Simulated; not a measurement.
# Hg2I4Cl, r2SCAN: a self-consistent calculation at fixed positions

Program: an electronic-structure code (development build), plane waves with its own PAW datasets. The cell is a crystal's, with a point defect. It was generated, and needn't be a real material.

## Input

Lengths are in Å, energies in eV and positions fractional. Keys for the starting density, mixing and convergence are left out.

```yaml
crystal:
  lattice:
    - [4.624923, -0.072953, 0.038379]
    - [-0.072953, 4.582454, -0.030493]
    - [0.109579, -0.087062, 13.215842]
  atoms:
    - { symbol: Hg, position: [0.244096, 0.74683, 0.253811] }
    - { symbol: Hg, position: [0.741357, 0.240071, 0.742807] }
    - { symbol: I, position: [0.243143, 0.249831, 0.387992] }
    - { symbol: I, position: [0.244157, 0.277461, 0.895167] }
    - { symbol: I, position: [0.741225, 0.74102, 0.610445] }
    - { symbol: I, position: [0.742305, 0.744847, 0.113265] }
    - { symbol: Cl, position: [0.287855, 0.23394, 0.116867] }
kpoints:
  mp_grid: { grid: [4, 4, 2], shift: [0.5, 0.0, 0.0] }
magnetization:
  spin_polarized: false
scf:
  occupations: { method: fermi_dirac }
  lower_state_search: "off"
hamiltonian:
  pseudopotentials: { kind: paw }
  xc: r2scan
basis:
  ecutwfc: 500
```

## Result

- Free energy: -58852.1110 eV per cell, -8407.4444 eV per atom (its zero depends on the PAW datasets)
- Energy extrapolated to zero smearing: -58852.0403 eV per cell
- Valence electrons: 115
- k-points at the start of the run: 16
- Spin: not polarised

Electrons near each atom are the smooth valence density's integral over a sphere (radii in Å: Hg 1.40, I 1.40, Cl 1.28). The spheres may overlap, only waves up to 11 Å⁻¹ are summed, and the values aren't ionic charges.

| Atom | Electrons |
|---|---|
| Hg 1 | 18.43 |
| Hg 2 | 18.41 |
| I 3 | 15.04 |
| I 4 | 14.99 |
| I 5 | 15.03 |
| I 6 | 14.98 |
| Cl 7 | 6.13 |

Long-wave Fourier components of the smooth valence density, as its integral over the cell times exp(-iG·r), in electrons:

| h k l | d, Å | Re | Im |
|---|---|---|---|
| 0 0 1 | 13.214 | 3.95 | -5.32 |
| 0 0 2 | 6.607 | -23.9 | -7.00 |
| 1 0 0 | 4.623 | -1.81 | -5.21 |
| 0 1 0 | 4.580 | -2.23 | -5.04 |
| 0 0 3 | 4.405 | 1.21 | -2.76 |
| 1 0 1 | 4.386 | -35.7 | -5.31 |
| 0 1 -1 | 4.345 | -28.5 | -3.12 |
| 1 0 -1 | 4.341 | 33.9 | -3.78 |
| 0 1 1 | 4.311 | 26.0 | -4.33 |
| 1 0 2 | 3.817 | 44.9 | 1.91 |
| 0 1 -2 | 3.787 | -41.6 | 0.00 |
| 1 0 -2 | 3.759 | -44.2 | -4.68 |
| 0 1 2 | 3.742 | 38.8 | -2.91 |
| 1 -1 0 | 3.306 | 20.1 | 1.45 |

This state isn't known to be the ground state.
